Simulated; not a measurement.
# K2OsO2Cl4, a composed functional: a self-consistent calculation at fixed positions

Program: an electronic-structure code (development build), plane waves with its own PAW datasets. The cell is strained, with displaced atoms. It was generated, and needn't be a real material.

## Input

Lengths are in Å, energies in eV and positions fractional. Keys for the starting density, mixing and convergence are left out.

```yaml
crystal:
  lattice:
    - [-3.688788, 3.500821, 4.330982]
    - [3.600332, -3.607702, 4.345699]
    - [3.543668, 3.462582, -4.416357]
  atoms:
    - { symbol: K, position: [0.755892, 0.246036, 0.496169] }
    - { symbol: K, position: [0.224334, 0.746751, 0.498228] }
    - { symbol: Os, position: [0.990607, 0.014371, 0.007977] }
    - { symbol: O, position: [0.229641, 0.217204, 0.024354] }
    - { symbol: O, position: [0.81014, 0.82396, 0.022566] }
    - { symbol: Cl, position: [0.21921, 0.204382, 0.441218] }
    - { symbol: Cl, position: [0.261495, 0.814964, 0.038585] }
    - { symbol: Cl, position: [0.769323, 0.756608, 0.51673] }
    - { symbol: Cl, position: [0.748858, 0.238934, 0.01819] }
kpoints:
  mp_grid: { grid: [4, 4, 4], shift: [0.0, 0.0, 0.5] }
magnetization:
  spin_polarized: false
scf:
  occupations: { method: gaussian, width: 0.0338 }
  lower_state_search: "off"
hamiltonian:
  pseudopotentials: { kind: paw }
  xc: { exchange: { rpbe: 0.31, pbe: 0.69 }, correlation: pbe }
basis:
  ecutwfc: 420
```

## Result

- Free energy: -19930.8757 eV per cell, -2214.5417 eV per atom (its zero depends on the PAW datasets)
- Energy extrapolated to zero smearing: -19930.8757 eV per cell
- Valence electrons: 74
- k-points at the start of the run: 32
- Spin: not polarised

Electrons near each atom are the smooth valence density's integral over a sphere (radii in Å: K 1.40, Os 1.40, O 0.95, Cl 1.28). The spheres may overlap, only waves up to 11 Å⁻¹ are summed, and the values aren't ionic charges.

| Atom | Electrons |
|---|---|
| K 1 | 7.81 |
| K 2 | 7.81 |
| Os 3 | 16.01 |
| O 4 | 5.56 |
| O 5 | 5.76 |
| Cl 6 | 6.49 |
| Cl 7 | 6.27 |
| Cl 8 | 6.27 |
| Cl 9 | 6.27 |

Long-wave Fourier components of the smooth valence density, as its integral over the cell times exp(-iG·r), in electrons:

| h k l | d, Å | Re | Im |
|---|---|---|---|
| 1 0 -1 | 5.569 | 15.5 | 1.24 |
| 0 1 -1 | 5.495 | 19.6 | -0.53 |
| 0 1 0 | 5.456 | 21.1 | -1.87 |
| 1 0 0 | 5.362 | 18.3 | 0.53 |
| 1 -1 0 | 5.089 | 9.76 | -1.08 |
| 0 0 1 | 4.882 | 9.49 | -5.80 |
| 1 1 -1 | 4.337 | 10.3 | 0.29 |
| 1 -1 -1 | 3.569 | 14.9 | 2.99 |
| 1 -1 1 | 3.479 | 14.2 | 0.27 |
| 0 2 -1 | 3.307 | 14.0 | 1.85 |
| 2 0 -1 | 3.295 | 12.0 | 2.24 |
| 1 1 -2 | 3.295 | 12.6 | 2.92 |
| 1 1 0 | 3.192 | 12.5 | -0.09 |
| 2 -1 -1 | 3.034 | 11.3 | 1.93 |

This state isn't known to be the ground state.
